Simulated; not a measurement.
# LiGe3Pd, r2SCAN: a self-consistent calculation at fixed positions

Program: an electronic-structure code (development build), plane waves with its own PAW datasets. The cell is a known structure type with other elements put in, then strained and with its atoms displaced. It was generated, and needn't be a real material.

## Input

Lengths are in Å, energies in eV and positions fractional. Keys for the starting density, mixing and convergence are left out.

```yaml
crystal:
  lattice:
    - [-0.010621, 4.148103, 0.027334]
    - [4.189147, -0.010621, 0.004987]
    - [2.082923, 2.033993, -5.291139]
  atoms:
    - { symbol: Li, position: [0.619456, 0.615306, 0.744398] }
    - { symbol: Ge, position: [0.757715, 0.231887, 0.491621] }
    - { symbol: Ge, position: [0.251264, 0.738356, 0.521901] }
    - { symbol: Pd, position: [0.008452, 0.012931, 0.000149] }
    - { symbol: Ge, position: [0.372271, 0.396392, 0.250513] }
kpoints:
  mp_grid: { grid: [5, 5, 4], shift: [0.0, 0.5, 0.0] }
magnetization:
  spin_polarized: true
  magnetic_field: 308.52
scf:
  occupations: { method: fermi_dirac }
hamiltonian:
  pseudopotentials: { kind: paw }
  xc: r2scan
basis:
  ecutwfc: 500
```

## Result

- Free energy: -20097.2681 eV per cell, -4019.4536 eV per atom (its zero depends on the PAW datasets)
- Energy extrapolated to zero smearing: -20097.2254 eV per cell
- Valence electrons: 63
- k-points at the start of the run: 51
- Spin: collinear
- Total spin moment of the cell: about 0.1 μB

Electrons near each atom are the smooth valence density's integral over a sphere (radii in Å: Li 1.40, Ge 1.40, Pd 1.40). The spheres may overlap, only waves up to 11 Å⁻¹ are summed, and the values aren't ionic charges. The spin moments are the program's own, from other spheres that don't overlap.

| Atom | Electrons | Spin moment, μB |
|---|---|---|
| Li 1 | 3.13 | 0.00 |
| Ge 2 | 12.98 | 0.01 |
| Ge 3 | 12.96 | 0.01 |
| Pd 4 | 16.94 | 0.04 |
| Ge 5 | 13.10 | 0.01 |

Long-wave Fourier components of the smooth valence density, as its integral over the cell times exp(-iG·r), in electrons:

| h k l | d, Å | Re | Im |
|---|---|---|---|
| 0 0 1 | 5.307 | -8.70 | -8.65 |
| 0 1 0 | 3.900 | 3.85 | -6.30 |
| 0 1 1 | 3.893 | 3.23 | 5.83 |
| 1 0 0 | 3.881 | 5.00 | -7.15 |
| 1 0 1 | 3.846 | 6.09 | 5.11 |
| 1 -1 0 | 2.955 | 3.89 | 4.07 |
| 1 1 1 | 2.940 | 3.72 | -2.91 |
| 1 0 -1 | 2.709 | 16.4 | -5.67 |
| 0 1 -1 | 2.706 | 18.8 | -6.66 |
| 0 1 2 | 2.700 | 23.1 | 3.52 |
| 1 0 2 | 2.675 | 15.2 | 5.15 |
| 0 0 2 | 2.654 | 17.4 | -1.63 |
| 1 -1 -1 | 2.590 | 26.2 | 5.95 |
| 1 1 0 | 2.584 | 28.9 | 6.85 |

This state isn't known to be the ground state.
